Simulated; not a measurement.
# Hf2O2S2, r2SCAN: a self-consistent calculation at fixed positions

Program: an electronic-structure code (development build), plane waves with its own PAW datasets. The cell is a known structure type with other elements put in, at an estimated volume. It was generated, and needn't be a real material.

## Input

Lengths are in Å, energies in eV and positions fractional. Keys for the starting density, mixing and convergence are left out.

```yaml
crystal:
  lattice:
    - [3.753063, 0.0, 0.0]
    - [0.0, 3.753063, 0.0]
    - [0.0, 0.0, 6.528858]
  atoms:
    - { symbol: Hf, position: [0.0, 0.5, 0.2] }
    - { symbol: Hf, position: [0.5, 0.0, 0.8] }
    - { symbol: O, position: [0.0, 0.0, 0.0] }
    - { symbol: O, position: [0.5, 0.5, 0.0] }
    - { symbol: S, position: [0.0, 0.5, 0.638] }
    - { symbol: S, position: [0.5, 0.0, 0.362] }
kpoints:
  mp_grid: { grid: [5, 5, 3], shift: [0.0, 0.0, 0.5] }
magnetization:
  spin_polarized: false
scf:
  occupations: { method: gaussian, width: 0.1344 }
  lower_state_search: "off"
hamiltonian:
  pseudopotentials: { kind: paw }
  xc: r2scan
total_charge: -1
basis:
  ecutwfc: 500
```

## Result

- Free energy: -34409.3960 eV per cell, -5734.8993 eV per atom (its zero depends on the PAW datasets)
- Energy extrapolated to zero smearing: -34409.3766 eV per cell
- Valence electrons: 77
- k-points at the start of the run: 12
- Spin: not polarised

Electrons near each atom are the smooth valence density's integral over a sphere (radii in Å: Hf 1.40, O 0.95, S 1.32). The spheres may overlap, only waves up to 11 Å⁻¹ are summed, and the values aren't ionic charges.

| Atom | Electrons |
|---|---|
| Hf 1 | 23.86 |
| Hf 2 | 23.86 |
| O 3 | 5.77 |
| O 4 | 5.77 |
| S 5 | 5.50 |
| S 6 | 5.50 |

Long-wave Fourier components of the smooth valence density, as its integral over the cell times exp(-iG·r), in electrons:

| h k l | d, Å | Re | Im |
|---|---|---|---|
| 0 0 1 | 6.529 | 19.2 | 0.00 |
| 0 0 2 | 3.264 | -21.1 | 0.00 |
| 0 1 1 | 3.254 | 0.00 | 29.9 |
| 0 1 -1 | 3.254 | 0.00 | -29.9 |
| 1 0 1 | 3.254 | 0.00 | -29.9 |
| 1 0 -1 | 3.254 | 0.00 | 29.9 |
| 1 1 0 | 2.654 | -27.6 | 0.00 |
| 1 -1 0 | 2.654 | -27.6 | 0.00 |
| 0 1 2 | 2.463 | 0.00 | 21.1 |
| 0 1 -2 | 2.463 | 0.00 | -21.1 |
| 1 0 2 | 2.463 | 0.00 | -21.1 |
| 1 0 -2 | 2.463 | 0.00 | 21.1 |
| 1 1 1 | 2.458 | 0.81 | 0.00 |
| 1 1 -1 | 2.458 | 0.81 | 0.00 |

This state isn't known to be the ground state.
